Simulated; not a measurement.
# O6Cr2, PBE with spin-orbit coupling: a self-consistent calculation at fixed positions

Program: an electronic-structure code (development build), plane waves with its own PAW datasets. The cell is strained, with displaced atoms. It was generated, and needn't be a real material.

## Input

Lengths are in Å, energies in eV and positions fractional. Keys for the starting density, mixing and convergence are left out.

```yaml
crystal:
  lattice:
    - [2.43720921, 4.25209651, -0.09434191]
    - [2.18891096, -4.11313422, 0.06385053]
    - [0.03656546, 0.10617029, -5.71150107]
  atoms:
    - { symbol: O, position: [0.1403666, 0.44867354, 0.75025092] }
    - { symbol: O, position: [0.45874278, 0.13964451, 0.2485619] }
    - { symbol: Cr, position: [0.9089921, 0.09247532, 0.74094218] }
    - { symbol: Cr, position: [0.10392561, 0.88359076, 0.24746727] }
    - { symbol: O, position: [0.87649617, 0.87679582, 0.99693031] }
    - { symbol: O, position: [0.88023158, 0.88429876, 0.50761699] }
    - { symbol: O, position: [0.66516964, 0.21587139, 0.74636131] }
    - { symbol: O, position: [0.21812782, 0.65562533, 0.2481753] }
kpoints:
  mp_grid: { grid: [4, 5, 3], shift: [0.0, 0.0, 0.5] }
magnetization:
  noncollinear: true
  spin_orbit: true
scf:
  occupations: { method: fermi_dirac, width: 0.0216 }
hamiltonian:
  pseudopotentials: { kind: paw_fr }
  xc: pbe
basis:
  ecutwfc: 420
```

## Result

- Free energy: -10153.1127 eV per cell, -1269.1391 eV per atom (its zero depends on the PAW datasets)
- Energy extrapolated to zero smearing: -10153.1127 eV per cell
- Valence electrons: 64
- k-points at the start of the run: 31
- Spin: spinor wavefunctions, with every site's spin moment under 0.01 μB

Electrons near each atom are the smooth valence density's integral over a sphere (radii in Å: O 0.95, Cr 1.40). The spheres may overlap, only waves up to 11 Å⁻¹ are summed, and the values aren't ionic charges.

| Atom | Electrons |
|---|---|
| O 1 | 6.00 |
| O 2 | 5.83 |
| Cr 3 | 18.07 |
| Cr 4 | 17.36 |
| O 5 | 5.71 |
| O 6 | 5.87 |
| O 7 | 5.70 |
| O 8 | 5.96 |

Long-wave Fourier components of the smooth valence density, as its integral over the cell times exp(-iG·r), in electrons:

| h k l | d, Å | Re | Im |
|---|---|---|---|
| 0 0 1 | 5.708 | -0.46 | 0.47 |
| 1 -1 0 | 4.175 | 3.13 | -0.10 |
| 1 0 0 | 4.148 | 21.8 | 0.64 |
| 0 1 0 | 3.944 | 20.8 | 1.89 |
| 1 -1 1 | 3.431 | -24.3 | 1.84 |
| 1 0 1 | 3.402 | -18.2 | 4.44 |
| 1 -1 -1 | 3.312 | 23.6 | -3.32 |
| 1 0 -1 | 3.311 | 17.2 | -5.30 |
| 0 1 -1 | 3.257 | -18.3 | 3.35 |
| 0 1 1 | 3.233 | 17.2 | -1.98 |
| 0 0 2 | 2.854 | -26.2 | -1.92 |
| 2 -1 0 | 2.449 | 6.52 | 14.2 |
| 1 -1 2 | 2.398 | 13.3 | -0.04 |
| 1 0 2 | 2.383 | -4.42 | 8.99 |

This state isn't known to be the ground state.
